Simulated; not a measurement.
# Pb2CoTeO6, PBE +U: a self-consistent calculation at fixed positions

Program: an electronic-structure code (development build), plane waves with its own PAW datasets. The cell matches entry 2002812 of the Crystallography Open Database, at 0.988 times its volume per atom.

## Input

Lengths are in Å, energies in eV and positions fractional. Keys for the starting density, mixing and convergence are left out.

```yaml
crystal:
  lattice:
    - [-2.81958203, 2.81958203, 3.9862936]
    - [2.81958203, -2.81958203, 3.9862936]
    - [2.81958203, 2.81958203, -3.9862936]
  atoms:
    - { symbol: Pb, position: [0.25, 0.75, 0.5] }
    - { symbol: Pb, position: [0.75, 0.25, 0.5] }
    - { symbol: Co, position: [0.0, 0.0, 0.0] }
    - { symbol: Te, position: [0.5, 0.5, 0.0] }
    - { symbol: O, position: [0.26145, 0.26145, 0.5229] }
    - { symbol: O, position: [0.26145, 0.73855, 0.0] }
    - { symbol: O, position: [0.73855, 0.73855, 0.4771] }
    - { symbol: O, position: [0.73855, 0.26145, 0.0] }
    - { symbol: O, position: [0.2596, 0.2596, 0.0] }
    - { symbol: O, position: [0.7404, 0.7404, 0.0] }
kpoints:
  mp_grid: { grid: [4, 4, 5], shift: [0.0, 0.0, 0.5] }
magnetization:
  spin_polarized: true
scf:
  occupations: { method: fermi_dirac }
hamiltonian:
  pseudopotentials: { kind: paw }
  xc: pbe
  hubbard:
    projectors: all-electron-ortho-atomic
    sites: [{ species: Co, l: d, u: 2.08, j: 0.46 }]
basis:
  ecutwfc: 420
```

## Result

- Free energy: -39317.6528 eV per cell, -3931.7653 eV per atom (its zero depends on the PAW datasets)
- Energy extrapolated to zero smearing: -39317.6528 eV per cell
- Valence electrons: 97
- k-points at the start of the run: 42 (the crystal's symmetry wasn't imposed)
- Spin: collinear
- Total spin moment of the cell: about 3.0 μB

Electrons near each atom are the smooth valence density's integral over a sphere (radii in Å: Pb 1.40, Co 1.39, Te 1.40, O 0.95). The spheres may overlap, only waves up to 11 Å⁻¹ are summed, and the values aren't ionic charges. The spin moments are the program's own, from other spheres that don't overlap.

| Atom | Electrons | Spin moment, μB |
|---|---|---|
| Pb 1 | 11.76 | 0.00 |
| Pb 2 | 11.76 | 0.00 |
| Co 3 | 16.40 | 2.53 |
| Te 4 | 15.57 | 0.02 |
| O 5 | 5.75 | 0.04 |
| O 6 | 5.75 | 0.04 |
| O 7 | 5.75 | 0.04 |
| O 8 | 5.75 | 0.04 |
| O 9 | 5.74 | 0.04 |
| O 10 | 5.74 | 0.04 |

Eigenvalues of the Hubbard occupation matrices (spin up; spin down):

- Co 3 3d: 0.98 0.98 1.00 1.00 1.00; 0.07 0.12 0.13 0.99 0.99

Long-wave Fourier components of the smooth valence density, as its integral over the cell times exp(-iG·r), in electrons:

| h k l | d, Å | Re | Im |
|---|---|---|---|
| 1 0 -1 | 4.604 | 0.30 | 0.00 |
| 0 1 0 | 4.604 | 0.30 | 0.00 |
| 0 1 -1 | 4.604 | 0.30 | 0.00 |
| 1 0 0 | 4.604 | 0.30 | 0.00 |
| 0 0 1 | 3.987 | 16.7 | 0.00 |
| 1 -1 0 | 3.987 | 16.7 | 0.00 |
| 1 1 -1 | 3.986 | 16.6 | 0.00 |
| 1 -1 1 | 2.820 | 26.2 | 0.00 |
| 1 -1 -1 | 2.820 | 26.1 | 0.00 |
| 2 0 -1 | 2.819 | 26.1 | 0.00 |
| 0 2 -1 | 2.819 | 26.1 | 0.00 |
| 1 1 0 | 2.819 | 26.1 | 0.00 |
| 1 1 -2 | 2.819 | 26.1 | 0.00 |
| 2 -1 -1 | 2.405 | 4.14 | 0.00 |

This state isn't known to be the ground state.
